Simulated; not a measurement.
# Al5O7, revPBE: a self-consistent calculation at fixed positions

Program: an electronic-structure code (development build), plane waves with its own PAW datasets. The system is an isolated atom, molecule or cluster in a periodic box.

## Input

Lengths are in Å, energies in eV and positions fractional. Keys for the starting density, mixing and convergence are left out.

```yaml
crystal:
  lattice:
    - [12.451729, 0.0, 0.0]
    - [0.0, 13.831263, 0.0]
    - [0.0, 0.0, 13.870616]
  atoms:
    - { symbol: Al, position: [0.454315722, 0.490505395, 0.525711242] }
    - { symbol: O, position: [0.405884957, 0.377696779, 0.532898808] }
    - { symbol: O, position: [0.578911011, 0.497402009, 0.481779475] }
    - { symbol: O, position: [0.45678429, 0.548925319, 0.629458383] }
    - { symbol: Al, position: [0.358363437, 0.266479607, 0.54697089] }
    - { symbol: O, position: [0.377303776, 0.550713984, 0.446490996] }
    - { symbol: Al, position: [0.457702742, 0.615175454, 0.734276433] }
    - { symbol: Al, position: [0.296003037, 0.625992811, 0.372898839] }
    - { symbol: O, position: [0.504796122, 0.717905834, 0.722551518] }
    - { symbol: O, position: [0.343260661, 0.733520393, 0.355922767] }
    - { symbol: O, position: [0.303261945, 0.565229051, 0.265723567] }
    - { symbol: Al, position: [0.703996963, 0.504323166, 0.438608048] }
kpoints:
  mp_grid: { grid: [1, 1, 1], shift: [0.0, 0.0, 0.0] }
magnetization:
  spin_polarized: false
scf:
  occupations: { method: fermi_dirac, width: 0.0608 }
  lower_state_search: "off"
hamiltonian:
  pseudopotentials: { kind: paw }
  xc: revpbe
total_charge: -1
basis:
  ecutwfc: 420
```

## Result

- Free energy: -6676.6205 eV per cell, -556.3850 eV per atom (its zero depends on the PAW datasets)
- Energy extrapolated to zero smearing: -6676.5265 eV per cell
- Valence electrons: 58
- k-points at the start of the run: 1
- Spin: not polarised

Electrons near each atom are the smooth valence density's integral over a sphere (radii in Å: Al 1.40, O 0.95). The spheres may overlap, only waves up to 11 Å⁻¹ are summed, and the values aren't ionic charges.

| Atom | Electrons |
|---|---|
| Al 1 | 5.63 |
| O 2 | 5.85 |
| O 3 | 5.85 |
| O 4 | 5.82 |
| Al 5 | 2.63 |
| O 6 | 5.75 |
| Al 7 | 3.89 |
| Al 8 | 4.31 |
| O 9 | 5.63 |
| O 10 | 5.54 |
| O 11 | 5.47 |
| Al 12 | 2.57 |

Long-wave Fourier components of the smooth valence density, as its integral over the cell times exp(-iG·r), in electrons:

| h k l | d, Å | Re | Im |
|---|---|---|---|
| 0 0 1 | 13.871 | -37.2 | -1.12 |
| 0 1 0 | 13.831 | -38.7 | 14.9 |
| 1 0 0 | 12.452 | -40.3 | -20.4 |
| 0 1 1 | 9.794 | 28.7 | -0.16 |
| 0 1 -1 | 9.794 | 25.1 | -5.12 |
| 1 0 1 | 9.266 | 18.0 | 4.15 |
| 1 0 -1 | 9.266 | 35.2 | 17.9 |
| 1 1 0 | 9.254 | 33.4 | 1.00 |
| 1 -1 0 | 9.254 | 20.4 | 21.3 |
| 1 1 1 | 7.698 | -14.0 | -8.57 |
| 1 1 -1 | 7.698 | -29.7 | 1.45 |
| 1 -1 1 | 7.698 | -16.7 | 5.30 |
| 1 -1 -1 | 7.698 | -19.7 | -17.2 |
| 0 0 2 | 6.935 | 5.65 | 2.56 |

This state isn't known to be the ground state.
